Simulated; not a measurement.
# GeW2La2, revPBE: a self-consistent calculation at fixed positions

Program: an electronic-structure code (development build), plane waves with its own PAW datasets. The cell is a known structure type with other elements put in, at an estimated volume. It was generated, and needn't be a real material.

## Input

Lengths are in Å, energies in eV and positions fractional. Keys for the starting density, mixing and convergence are left out.

```yaml
crystal:
  lattice:
    - [3.92814304, 0.0, 0.0]
    - [-1.96407102, 3.40187237, 0.0]
    - [0.0, 0.0, 9.59134017]
  atoms:
    - { symbol: Ge, position: [0.0, 0.0, 0.5] }
    - { symbol: W, position: [0.3333, 0.6667, 0.84441], spin: 1, spin_axis: [0.44721, 0.0, 0.89443] }
    - { symbol: W, position: [0.6667, 0.3333, 0.15559], spin: 1, spin_axis: [0.44721, 0.0, -0.89443] }
    - { symbol: La, position: [0.3333, 0.6667, 0.34534] }
    - { symbol: La, position: [0.6667, 0.3333, 0.65466] }
kpoints:
  mp_grid: { grid: [5, 5, 2], shift: [0.0, 0.0, 0.5] }
magnetization:
  noncollinear: true
  spin_orbit: false
scf:
  occupations: { method: fermi_dirac, width: 0.0365 }
hamiltonian:
  pseudopotentials: { kind: paw }
  xc: revpbe
basis:
  ecutwfc: 420
```

## Result

- Free energy: -37590.1405 eV per cell, -7518.0281 eV per atom (its zero depends on the PAW datasets)
- Energy extrapolated to zero smearing: -37590.1236 eV per cell
- Valence electrons: 64
- k-points at the start of the run: 15
- Spin: spinor wavefunctions
- Total spin moment of the cell: about (2.8, 0.0, 0.0) μB

Electrons near each atom are the smooth valence density's integral over a sphere (radii in Å: Ge 1.40, W 1.40, La 1.40). The spheres may overlap, only waves up to 11 Å⁻¹ are summed, and the values aren't ionic charges. The spin moments are the program's own, under a smooth weight round each atom that overlaps its neighbours', so an atom can show some of a neighbour's spin and they needn't add up to the total.

| Atom | Electrons | Spin moment (x, y, z), μB |
|---|---|---|
| Ge 1 | 13.48 | -0.04, 0.00, 0.00 |
| W 2 | 12.00 | 0.80, 0.00, 0.69 |
| W 3 | 12.00 | 0.80, 0.00, -0.69 |
| La 4 | 8.68 | 0.09, 0.00, -0.05 |
| La 5 | 8.68 | 0.09, 0.00, 0.05 |

Long-wave Fourier components of the smooth valence density, as its integral over the cell times exp(-iG·r), in electrons:

| h k l | d, Å | Re | Im |
|---|---|---|---|
| 0 0 1 | 9.591 | -9.94 | 0.00 |
| 0 0 2 | 4.796 | -1.36 | 0.00 |
| 0 1 0 | 3.402 | -2.75 | 0.00 |
| 1 0 0 | 3.402 | -2.75 | 0.00 |
| 1 -1 0 | 3.402 | -2.77 | 0.00 |
| 0 1 1 | 3.206 | -16.6 | 0.00 |
| 0 1 -1 | 3.206 | -7.06 | 0.00 |
| 1 0 1 | 3.206 | -7.06 | 0.00 |
| 1 0 -1 | 3.206 | -16.6 | 0.00 |
| 1 -1 1 | 3.206 | -16.6 | 0.00 |
| 1 -1 -1 | 3.206 | -7.07 | 0.00 |
| 0 0 3 | 3.197 | -16.5 | 0.00 |
| 0 1 2 | 2.775 | -3.04 | 0.00 |
| 0 1 -2 | 2.775 | 29.2 | 0.00 |

This state isn't known to be the ground state.
